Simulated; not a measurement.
# Pd2LaSiAl2, r2SCAN: a self-consistent calculation at fixed positions

Program: an electronic-structure code (development build), plane waves with its own PAW datasets. The cell is a crystal's, with a point defect. It was generated, and needn't be a real material.

## Input

Lengths are in Å, energies in eV and positions fractional. Keys for the starting density, mixing and convergence are left out.

```yaml
crystal:
  lattice:
    - [5.562379, -0.00674, -0.012572]
    - [-2.787026, 4.822027, 0.000433]
    - [-0.009647, -0.005186, 4.236401]
  atoms:
    - { symbol: Pd, position: [0.379598, 0.669239, 0.994] }
    - { symbol: Pd, position: [0.645233, 0.376552, 0.959534] }
    - { symbol: La, position: [0.010527, 0.983822, 0.95044] }
    - { symbol: Si, position: [0.545188, 0.99987, 0.501438] }
    - { symbol: Al, position: [0.530802, 0.530595, 0.488207] }
    - { symbol: Al, position: [0.982678, 0.536606, 0.46208] }
kpoints:
  mp_grid: { grid: [4, 4, 4], shift: [0.0, 0.5, 0.0] }
magnetization:
  spin_polarized: false
scf:
  occupations: { method: fermi_dirac }
  lower_state_search: "off"
hamiltonian:
  pseudopotentials: { kind: paw }
  xc: r2scan
basis:
  ecutwfc: 500
```

## Result

- Free energy: -21960.0132 eV per cell, -3660.0022 eV per atom (its zero depends on the PAW datasets)
- Energy extrapolated to zero smearing: -21959.9724 eV per cell
- Valence electrons: 57
- k-points at the start of the run: 32
- Spin: not polarised

Electrons near each atom are the smooth valence density's integral over a sphere (radii in Å: Pd 1.40, La 1.40, Si 1.40, Al 1.40). The spheres may overlap, only waves up to 11 Å⁻¹ are summed, and the values aren't ionic charges.

| Atom | Electrons |
|---|---|
| Pd 1 | 17.49 |
| Pd 2 | 17.55 |
| La 3 | 8.21 |
| Si 4 | 3.24 |
| Al 5 | 2.48 |
| Al 6 | 2.13 |

Long-wave Fourier components of the smooth valence density, as its integral over the cell times exp(-iG·r), in electrons:

| h k l | d, Å | Re | Im |
|---|---|---|---|
| 1 -1 0 | 4.823 | -0.71 | -1.42 |
| 0 1 0 | 4.819 | -11.8 | 4.11 |
| 1 0 0 | 4.812 | -15.5 | 2.35 |
| 0 0 1 | 4.236 | 29.6 | 5.72 |
| 1 0 -1 | 3.188 | -8.72 | 1.10 |
| 1 -1 -1 | 3.187 | -1.94 | -1.66 |
| 0 1 -1 | 3.186 | -12.0 | 3.39 |
| 1 -1 1 | 3.179 | 3.64 | 0.22 |
| 0 1 1 | 3.178 | -8.64 | 1.62 |
| 1 0 1 | 3.172 | -12.8 | -0.90 |
| 1 -2 0 | 2.785 | 21.5 | 3.52 |
| 2 -1 0 | 2.781 | 22.0 | -1.52 |
| 1 1 0 | 2.779 | 23.8 | -4.55 |
| 2 -2 0 | 2.411 | -14.8 | -3.35 |

This state isn't known to be the ground state.
